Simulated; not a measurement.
# Al2C2Mg, HSE06: a self-consistent calculation at fixed positions

Program: an electronic-structure code (development build), plane waves with its own PAW datasets. The cell is strained, with displaced atoms. It was generated, and needn't be a real material.

## Input

Lengths are in Å, energies in eV and positions fractional. Keys for the starting density, mixing and convergence are left out.

```yaml
crystal:
  lattice:
    - [3.292621, 0.031194, 0.007227]
    - [-1.619295, 2.92282, -0.061749]
    - [0.012449, -0.115632, 5.866686]
  atoms:
    - { symbol: Al, position: [0.297119, 0.652776, 0.368315] }
    - { symbol: Al, position: [0.684016, 0.333325, 0.623635] }
    - { symbol: C, position: [0.352726, 0.693641, 0.746562] }
    - { symbol: C, position: [0.668835, 0.357633, 0.270206] }
    - { symbol: Mg, position: [0.997303, 0.018317, 0.000174] }
kpoints:
  mp_grid: { grid: [4, 4, 2], shift: [0, 0, 0] }
magnetization:
  spin_polarized: false
scf:
  occupations: { method: fermi_dirac, width: 0.013 }
hamiltonian:
  pseudopotentials: { kind: paw }
  xc: hse06
basis:
  ecutwfc: 420
```

## Result

The hybrid ran on the mesh above. Its free energy and density were then corrected to a 6×6×3 mesh, by adding the change that a PBE run showed between the two meshes.

- Free energy: -3501.6332 eV per cell, -700.3266 eV per atom (its zero depends on the PAW datasets)
- Valence electrons: 24
- k-points at the start of the run: 20
- Spin: not polarised

Electrons near each atom are the smooth valence density's integral over a sphere (radii in Å: Al 1.40, C 1.06, Mg 1.40). The spheres may overlap, only waves up to 11 Å⁻¹ are summed, and the values aren't ionic charges.

| Atom | Electrons |
|---|---|
| Al 1 | 3.15 |
| Al 2 | 3.06 |
| C 3 | 3.90 |
| C 4 | 4.00 |
| Mg 5 | 9.08 |

Long-wave Fourier components of the smooth valence density, as its integral over the cell times exp(-iG·r), in electrons:

| h k l | d, Å | Re | Im |
|---|---|---|---|
| 0 0 1 | 5.863 | 5.61 | -0.03 |
| 0 1 0 | 2.936 | 4.04 | -0.44 |
| 0 0 2 | 2.932 | 2.11 | 0.52 |
| 1 0 0 | 2.895 | 4.03 | 0.32 |
| 1 -1 0 | 2.849 | 4.19 | 0.67 |
| 0 1 -1 | 2.668 | 10.6 | -1.24 |
| 1 0 -1 | 2.612 | 3.75 | 0.18 |
| 1 -1 1 | 2.586 | 3.52 | 0.76 |
| 0 1 1 | 2.585 | 3.68 | 0.02 |
| 1 0 1 | 2.580 | 10.1 | -0.36 |
| 1 -1 -1 | 2.539 | 10.1 | 1.41 |
| 0 1 -2 | 2.117 | 6.79 | -0.67 |
| 1 0 -2 | 2.076 | 7.75 | 0.16 |
| 1 -1 2 | 2.067 | 7.44 | 0.76 |

This state isn't known to be the ground state.
